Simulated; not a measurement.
# BrCr, r2SCAN: a self-consistent calculation at fixed positions

Program: an electronic-structure code (development build), plane waves with its own PAW datasets. The cell is a known structure type with other elements put in, at an estimated volume. It was generated, and needn't be a real material.

## Input

Lengths are in Å, energies in eV and positions fractional. Keys for the starting density, mixing and convergence are left out.

```yaml
crystal:
  lattice:
    - [0.0, 2.817921, 2.817921]
    - [2.817921, 0.0, 2.817921]
    - [2.817921, 2.817921, 0.0]
  atoms:
    - { symbol: Br, position: [0.0, 0.0, 0.0] }
    - { symbol: Cr, position: [0.5, 0.5, 0.5] }
kpoints:
  mp_grid: { grid: [6, 6, 6], shift: [0.0, 0.0, 0.0] }
magnetization:
  spin_polarized: false
scf:
  occupations: { method: gaussian, width: 0.1204 }
  lower_state_search: "off"
hamiltonian:
  pseudopotentials: { kind: paw }
  xc: r2scan
basis:
  ecutwfc: 500
```

## Result

- Free energy: -6172.4068 eV per cell, -3086.2034 eV per atom (its zero depends on the PAW datasets)
- Energy extrapolated to zero smearing: -6172.3713 eV per cell
- Valence electrons: 21
- k-points at the start of the run: 16
- Spin: not polarised

Electrons near each atom are the smooth valence density's integral over a sphere (radii in Å: Br 1.40, Cr 1.40). The spheres may overlap, only waves up to 11 Å⁻¹ are summed, and the values aren't ionic charges.

| Atom | Electrons |
|---|---|
| Br 1 | 6.15 |
| Cr 2 | 12.85 |

Long-wave Fourier components of the smooth valence density, as its integral over the cell times exp(-iG·r), in electrons:

| h k l | d, Å | Re | Im |
|---|---|---|---|
| 0 0 1 | 3.254 | -6.65 | 0.00 |
| 0 1 0 | 3.254 | -6.65 | 0.00 |
| 1 0 0 | 3.254 | -6.65 | 0.00 |
| 1 1 1 | 3.254 | -6.65 | 0.00 |
| 0 1 1 | 2.818 | 11.5 | 0.00 |
| 1 0 1 | 2.818 | 11.5 | 0.00 |
| 1 1 0 | 2.818 | 11.5 | 0.00 |
| 0 1 -1 | 1.993 | 7.53 | 0.00 |
| 1 0 -1 | 1.993 | 7.53 | 0.00 |
| 1 1 2 | 1.993 | 7.53 | 0.00 |
| 1 -1 0 | 1.993 | 7.53 | 0.00 |
| 1 2 1 | 1.993 | 7.53 | 0.00 |
| 2 1 1 | 1.993 | 7.53 | 0.00 |
| 0 1 2 | 1.699 | -5.38 | 0.00 |

This state isn't known to be the ground state.
